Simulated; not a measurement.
# Au3Sn3Y3, r2SCAN: a self-consistent calculation at fixed positions

Program: an electronic-structure code (development build), plane waves with its own PAW datasets. The cell is a known structure type with other elements put in, at an estimated volume. It was generated, and needn't be a real material.

## Input

Lengths are in Å, energies in eV and positions fractional. Keys for the starting density, mixing and convergence are left out.

```yaml
crystal:
  lattice:
    - [7.466858, 0.0, 0.0]
    - [-3.733429, 6.46649, 0.0]
    - [0.0, 0.0, 4.169728]
  atoms:
    - { symbol: Au, position: [0.0, 0.0, 0.5] }
    - { symbol: Sn, position: [0.245, 0.0, 0.0] }
    - { symbol: Sn, position: [0.755, 0.755, 0.0] }
    - { symbol: Sn, position: [0.0, 0.245, 0.0] }
    - { symbol: Au, position: [0.3333, 0.6667, 0.0] }
    - { symbol: Au, position: [0.6667, 0.3333, 0.0] }
    - { symbol: "Y", position: [0.585, 0.0, 0.5] }
    - { symbol: "Y", position: [0.415, 0.415, 0.5] }
    - { symbol: "Y", position: [0.0, 0.585, 0.5] }
kpoints:
  mp_grid: { grid: [3, 3, 4], shift: [0.0, 0.0, 0.0] }
magnetization:
  spin_polarized: false
scf:
  occupations: { method: gaussian, width: 0.0267 }
  lower_state_search: "off"
hamiltonian:
  pseudopotentials: { kind: paw }
  xc: r2scan
basis:
  ecutwfc: 500
```

## Result

- Free energy: -69192.5869 eV per cell, -7688.0652 eV per atom (its zero depends on the PAW datasets)
- Energy extrapolated to zero smearing: -69192.5860 eV per cell
- Valence electrons: 132
- k-points at the start of the run: 12
- Spin: not polarised

Electrons near each atom are the smooth valence density's integral over a sphere (radii in Å: Au 1.40, Sn 1.40, Y 1.40). The spheres may overlap, only waves up to 11 Å⁻¹ are summed, and the values aren't ionic charges.

| Atom | Electrons |
|---|---|
| Au 1 | 18.12 |
| Sn 2 | 12.39 |
| Sn 3 | 12.39 |
| Sn 4 | 12.39 |
| Au 5 | 18.02 |
| Au 6 | 18.02 |
| Y 7 | 8.81 |
| Y 8 | 8.81 |
| Y 9 | 8.81 |

Long-wave Fourier components of the smooth valence density, as the integral over the cell of the density times exp(-iG·r), in electrons:

| h k l | d, Å | Re | Im |
|---|---|---|---|
| 0 1 0 | 6.466 | 6.36 | 0.00 |
| 1 0 0 | 6.466 | 6.36 | 0.00 |
| 1 -1 0 | 6.466 | 6.34 | 0.00 |
| 0 0 1 | 4.170 | 24.2 | 0.00 |
| 1 1 0 | 3.733 | 24.5 | -6.35 |
| 1 -2 0 | 3.733 | 24.5 | -6.35 |
| 2 -1 0 | 3.733 | 24.5 | 6.35 |
| 0 1 1 | 3.504 | -12.2 | 0.00 |
| 0 1 -1 | 3.504 | -12.2 | 0.00 |
| 1 0 1 | 3.504 | -12.2 | 0.00 |
| 1 0 -1 | 3.504 | -12.2 | 0.00 |
| 1 -1 1 | 3.504 | -12.3 | 0.00 |
| 1 -1 -1 | 3.504 | -12.3 | 0.00 |
| 0 2 0 | 3.233 | 2.25 | 0.00 |

This state isn't known to be the ground state.
